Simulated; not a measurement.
# Cr2F11Ba2Rb, PBE: a self-consistent calculation at fixed positions

Program: an electronic-structure code (development build), plane waves with its own PAW datasets. The cell is a known structure type with other elements put in, then strained and with its atoms displaced. It was generated, and needn't be a real material.

## Input

Lengths are in Å, energies in eV and positions fractional. Keys for the starting density, mixing and convergence are left out.

```yaml
crystal:
  lattice:
    - [-0.030167, 6.016733, 0.041634]
    - [6.153042, -0.030167, -0.001843]
    - [3.063735, 2.941377, -7.492889]
  atoms:
    - { symbol: Cr, position: [0.645497, 0.621243, 0.735831], spin: 3.0 }
    - { symbol: Cr, position: [0.357896, 0.358397, 0.249311], spin: 3.0 }
    - { symbol: F, position: [0.583101, 0.563629, 0.271875], spin: 0.0 }
    - { symbol: F, position: [0.591659, 0.156968, 0.258158], spin: 0.0 }
    - { symbol: F, position: [0.12469, 0.136117, 0.269109], spin: 0.0 }
    - { symbol: F, position: [0.144293, 0.574568, 0.276531], spin: 0.0 }
    - { symbol: F, position: [0.416375, 0.847236, 0.731688], spin: 0.0 }
    - { symbol: F, position: [0.434245, 0.396896, 0.733304], spin: 0.0 }
    - { symbol: F, position: [0.830239, 0.425581, 0.733514], spin: 0.0 }
    - { symbol: F, position: [0.858729, 0.838382, 0.734789], spin: 0.0 }
    - { symbol: F, position: [0.253366, 0.242199, 0.507619], spin: 0.0 }
    - { symbol: F, position: [0.721354, 0.77597, 0.511624], spin: 0.0 }
    - { symbol: F, position: [0.48631, 0.502124, 0.005407], spin: 0.0 }
    - { symbol: Ba, position: [0.744065, 0.246787, 0.495996], spin: 0.0 }
    - { symbol: Ba, position: [0.252742, 0.740228, 0.484844], spin: 0.0 }
    - { symbol: Rb, position: [0.00898, 0.009586, 0.994222], spin: 0.0 }
kpoints:
  mp_grid: { grid: [3, 3, 3], shift: [0.0, 0.5, 0.5] }
magnetization:
  spin_polarized: true
scf:
  occupations: { method: fermi_dirac }
hamiltonian:
  pseudopotentials: { kind: paw }
  xc: pbe
basis:
  ecutwfc: 420
```

## Result

- Free energy: -30832.8432 eV per cell, -1927.0527 eV per atom (its zero depends on the PAW datasets)
- Energy extrapolated to zero smearing: -30832.8430 eV per cell
- Valence electrons: 134
- k-points at the start of the run: 14
- Spin: collinear
- Total spin moment of the cell: about 0.0 μB

Electrons near each atom are the smooth valence density's integral over a sphere (radii in Å: Cr 1.40, F 0.96, Ba 1.40, Rb 1.40). The spheres may overlap, only waves up to 11 Å⁻¹ are summed, and the values aren't ionic charges. The spin moments are the program's own, from other spheres that don't overlap.

| Atom | Electrons | Spin moment, μB |
|---|---|---|
| Cr 1 | 15.74 | 2.03 |
| Cr 2 | 14.60 | -2.26 |
| F 3 | 6.72 | -0.01 |
| F 4 | 6.73 | -0.02 |
| F 5 | 6.74 | -0.03 |
| F 6 | 6.75 | -0.02 |
| F 7 | 6.72 | 0.01 |
| F 8 | 6.74 | 0.02 |
| F 9 | 6.86 | 0.06 |
| F 10 | 6.74 | 0.03 |
| F 11 | 6.71 | -0.01 |
| F 12 | 6.81 | 0.03 |
| F 13 | 6.76 | -0.03 |
| Ba 14 | 7.34 | 0.00 |
| Ba 15 | 7.32 | 0.00 |
| Rb 16 | 7.42 | 0.00 |

Long-wave Fourier components of the smooth valence density, as its integral over the cell times exp(-iG·r), in electrons:

| h k l | d, Å | Re | Im |
|---|---|---|---|
| 0 0 1 | 7.512 | -22.3 | 0.00 |
| 0 1 1 | 5.695 | -25.0 | -1.70 |
| 0 1 0 | 5.693 | -22.8 | -2.33 |
| 1 0 0 | 5.612 | -23.3 | 1.03 |
| 1 0 1 | 5.559 | -24.2 | -2.63 |
| 1 -1 0 | 4.323 | 37.7 | -2.30 |
| 1 1 1 | 4.280 | 37.4 | -1.29 |
| 0 1 2 | 3.885 | 23.1 | 2.16 |
| 0 1 -1 | 3.883 | 23.9 | -0.76 |
| 1 0 -1 | 3.876 | 26.0 | 0.04 |
| 1 0 2 | 3.823 | 21.8 | 0.57 |
| 1 -1 -1 | 3.764 | 3.54 | -2.64 |
| 0 0 2 | 3.756 | -35.0 | -1.63 |
| 1 1 0 | 3.734 | 7.74 | -0.09 |

This state isn't known to be the ground state.
